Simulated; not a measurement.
# K2Sn2As2, PBE with spin-orbit coupling: a self-consistent calculation at fixed positions

Program: an electronic-structure code (development build), plane waves with its own PAW datasets. The cell is a known structure type with other elements put in, at an estimated volume, with no exact symmetry. It was generated, and needn't be a real material.

## Input

Lengths are in Å, energies in eV and positions fractional. Keys for the starting density, mixing and convergence are left out.

```yaml
crystal:
  lattice:
    - [4.19340378, 0.01306652, -0.02569323]
    - [-2.085386, 3.66366724, -0.00596546]
    - [-0.08027521, -0.06786689, 13.1733008]
  atoms:
    - { symbol: K, position: [0.338191, 0.655328, 0.022152] }
    - { symbol: K, position: [0.64369, 0.290602, 0.511483] }
    - { symbol: Sn, position: [0.015486, 0.036959, 0.290265] }
    - { symbol: Sn, position: [0.955161, 0.97907, 0.777221] }
    - { symbol: As, position: [0.338495, 0.62237, 0.661202] }
    - { symbol: As, position: [0.706252, 0.355768, 0.184931] }
kpoints:
  mp_grid: { grid: [5, 5, 2], shift: [0.5, 0.5, 0.0] }
magnetization:
  noncollinear: true
  spin_orbit: true
scf:
  occupations: { method: fermi_dirac }
hamiltonian:
  pseudopotentials: { kind: paw_fr }
  xc: pbe
basis:
  ecutwfc: 420
```

## Result

- Free energy: -24842.9047 eV per cell, -4140.4841 eV per atom (its zero depends on the PAW datasets)
- Energy extrapolated to zero smearing: -24842.9034 eV per cell
- Valence electrons: 76
- k-points at the start of the run: 26
- Spin: spinor wavefunctions, with every site's spin moment under 0.01 μB

Electrons near each atom are the smooth valence density's integral over a sphere (radii in Å: K 1.40, Sn 1.40, As 1.40). The spheres may overlap, only waves up to 11 Å⁻¹ are summed, and the values aren't ionic charges.

| Atom | Electrons |
|---|---|
| K 1 | 7.84 |
| K 2 | 7.87 |
| Sn 3 | 12.17 |
| Sn 4 | 12.11 |
| As 5 | 13.98 |
| As 6 | 14.01 |

Long-wave Fourier components of the smooth valence density, as the integral over the cell of the density times exp(-iG·r), in electrons:

| h k l | d, Å | Re | Im |
|---|---|---|---|
| 0 0 1 | 13.172 | -3.10 | -1.34 |
| 0 0 2 | 6.586 | -22.7 | -15.5 |
| 0 0 3 | 4.391 | 2.27 | 2.60 |
| 0 1 0 | 3.670 | -1.30 | -2.82 |
| 1 0 0 | 3.651 | 2.75 | 2.57 |
| 1 -1 0 | 3.631 | 3.70 | 5.19 |
| 0 1 -1 | 3.545 | 15.9 | 3.26 |
| 1 0 -1 | 3.532 | -11.8 | 2.85 |
| 0 1 1 | 3.526 | -17.8 | 3.58 |
| 1 -1 -1 | 3.506 | 15.5 | -3.91 |
| 1 0 1 | 3.504 | 15.1 | -1.55 |
| 1 -1 1 | 3.496 | -17.5 | 4.55 |
| 0 0 4 | 3.293 | 13.7 | 1.60 |
| 0 1 -2 | 3.220 | -13.4 | -17.4 |

This state isn't known to be the ground state.
